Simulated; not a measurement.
# O4S2Sc4, PBE: a self-consistent calculation at fixed positions

Program: an electronic-structure code (development build), plane waves with its own PAW datasets. The cell is disordered. It was generated, and needn't be a real material.

## Input

Lengths are in Å, energies in eV and positions fractional. Keys for the starting density, mixing and convergence are left out.

```yaml
crystal:
  lattice:
    - [6.014932, 0.477124, 0.44694]
    - [0.041706, 5.189571, -0.955818]
    - [0.637882, -0.305322, 4.809201]
  atoms:
    - { symbol: O, position: [0.325014, 0.50336, 0.941976] }
    - { symbol: O, position: [0.683579, 0.743841, 0.550761] }
    - { symbol: O, position: [0.102145, 0.703287, 0.901594] }
    - { symbol: O, position: [0.699432, 0.233803, 0.904627] }
    - { symbol: S, position: [0.556296, 0.259663, 0.583238] }
    - { symbol: S, position: [0.488058, 0.449218, 0.247529] }
    - { symbol: Sc, position: [0.297237, 0.066668, 0.957927] }
    - { symbol: Sc, position: [0.02363, 0.321465, 0.620948] }
    - { symbol: Sc, position: [0.112439, 0.764983, 0.388672] }
    - { symbol: Sc, position: [0.721437, 0.876814, 0.115124] }
kpoints:
  mp_grid: { grid: [3, 4, 4], shift: [0.0, 0.5, 0.5] }
magnetization:
  spin_polarized: false
scf:
  occupations: { method: gaussian, width: 0.2774 }
  lower_state_search: "off"
hamiltonian:
  pseudopotentials: { kind: paw }
  xc: pbe
basis:
  ecutwfc: 420
```

## Result

- Free energy: -12614.3170 eV per cell, -1261.4317 eV per atom (its zero depends on the PAW datasets)
- Energy extrapolated to zero smearing: -12614.1913 eV per cell
- Valence electrons: 80
- k-points at the start of the run: 24
- Spin: not polarised

Electrons near each atom are the smooth valence density's integral over a sphere (radii in Å: O 0.95, S 1.32, Sc 1.40). The spheres may overlap, only waves up to 11 Å⁻¹ are summed, and the values aren't ionic charges.

| Atom | Electrons |
|---|---|
| O 1 | 5.62 |
| O 2 | 5.48 |
| O 3 | 5.62 |
| O 4 | 5.64 |
| S 5 | 5.55 |
| S 6 | 5.65 |
| Sc 7 | 9.64 |
| Sc 8 | 9.55 |
| Sc 9 | 9.65 |
| Sc 10 | 9.48 |

Long-wave Fourier components of the smooth valence density, as the integral over the cell of the density times exp(-iG·r), in electrons:

| h k l | d, Å | Re | Im |
|---|---|---|---|
| 1 0 0 | 5.883 | 0.43 | -3.71 |
| 0 1 0 | 5.082 | 0.27 | 2.85 |
| 0 0 1 | 4.600 | 6.56 | 4.42 |
| 1 1 0 | 4.110 | -1.11 | 11.6 |
| 1 0 1 | 4.094 | -5.70 | -1.35 |
| 0 1 -1 | 3.961 | -5.42 | 1.94 |
| 1 -1 0 | 3.627 | -0.91 | -1.95 |
| 1 -1 1 | 3.439 | -1.86 | -8.39 |
| 1 0 -1 | 3.286 | -9.84 | -7.87 |
| 1 1 -1 | 3.152 | -5.40 | 9.52 |
| 0 1 1 | 3.040 | 16.7 | -5.50 |
| 1 1 1 | 2.985 | 6.48 | 4.59 |
| 2 0 0 | 2.941 | -7.62 | -14.5 |
| 2 0 1 | 2.775 | -16.6 | 10.9 |

This state isn't known to be the ground state.
